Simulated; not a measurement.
# S4Nb2Sn2, r2SCAN +U with spin-orbit coupling: a self-consistent calculation at fixed positions

Program: an electronic-structure code (development build), plane waves with its own PAW datasets. The cell is strained, with displaced atoms. It was generated, and needn't be a real material.

## Input

Lengths are in Å, energies in eV and positions fractional. Keys for the starting density, mixing and convergence are left out.

```yaml
crystal:
  lattice:
    - [3.424264, -0.00085, 0.002221]
    - [-1.712868, 2.965663, -0.003959]
    - [0.011608, -0.017187, 17.825992]
  atoms:
    - { symbol: S, position: [0.969993, 0.940254, 0.159884] }
    - { symbol: S, position: [0.986489, 0.971056, 0.667222] }
    - { symbol: S, position: [0.999635, 0.030148, 0.330279] }
    - { symbol: S, position: [0.137018, 0.066044, 0.839376] }
    - { symbol: Nb, position: [0.290709, 0.656576, 0.263623], spin: 1, spin_axis: [0.00065, -0.00096, 1.0] }
    - { symbol: Nb, position: [0.662546, 0.331964, 0.738204], spin: 1, spin_axis: [0.00065, -0.00096, 1.0] }
    - { symbol: Sn, position: [0.010616, 0.055953, 0.992645] }
    - { symbol: Sn, position: [0.944697, 0.936588, 0.495023] }
kpoints:
  mp_grid: { grid: [6, 6, 1], shift: [0.0, 0.0, 0.5] }
magnetization:
  noncollinear: true
  spin_orbit: true
scf:
  occupations: { method: fermi_dirac }
hamiltonian:
  pseudopotentials: { kind: paw_fr }
  xc: r2scan
  hubbard:
    projectors: all-electron-ortho-atomic
    sites: [{ species: Nb, l: d, u_eff: 0.88 }]
basis:
  ecutwfc: 500
```

## Result

- Free energy: -24798.6577 eV per cell, -3099.8322 eV per atom (its zero depends on the PAW datasets)
- Energy extrapolated to zero smearing: -24798.6166 eV per cell
- Valence electrons: 78
- k-points at the start of the run: 36
- Spin: spinor wavefunctions, with every site's spin moment under 0.01 μB

Electrons near each atom are the smooth valence density's integral over a sphere (radii in Å: S 1.32, Nb 1.40, Sn 1.40). The spheres may overlap, only waves up to 11 Å⁻¹ are summed, and the values aren't ionic charges.

| Atom | Electrons |
|---|---|
| S 1 | 5.25 |
| S 2 | 5.71 |
| S 3 | 5.82 |
| S 4 | 5.36 |
| Nb 5 | 11.57 |
| Nb 6 | 11.53 |
| Sn 7 | 12.01 |
| Sn 8 | 12.01 |

Eigenvalues of the Hubbard occupation matrices (spin and orbital together):

- Nb 5 4d: 0.35 0.35 0.38 0.38 0.43 0.43 0.45 0.45 0.48 0.48
- Nb 6 4d: 0.32 0.32 0.38 0.38 0.44 0.44 0.47 0.47 0.48 0.48

Long-wave Fourier components of the smooth valence density, as the integral over the cell of the density times exp(-iG·r), in electrons:

| h k l | d, Å | Re | Im |
|---|---|---|---|
| 0 0 1 | 17.826 | -1.50 | 0.18 |
| 0 0 2 | 8.913 | -8.07 | 2.14 |
| 0 0 3 | 5.942 | 4.99 | 0.60 |
| 0 0 4 | 4.457 | 29.5 | 2.68 |
| 0 0 5 | 3.565 | -7.90 | 0.72 |
| 0 0 6 | 2.971 | 14.3 | 4.45 |
| 1 -1 0 | 2.966 | 17.9 | -0.36 |
| 0 1 0 | 2.965 | 17.7 | -0.02 |
| 1 0 0 | 2.965 | 19.6 | 0.13 |
| 1 -1 1 | 2.927 | 12.0 | 2.81 |
| 0 1 -1 | 2.926 | -11.4 | -6.32 |
| 1 -1 -1 | 2.925 | -11.3 | 0.56 |
| 1 0 1 | 2.925 | -9.40 | -6.29 |
| 1 0 -1 | 2.925 | 10.5 | -1.60 |

This state isn't known to be the ground state.
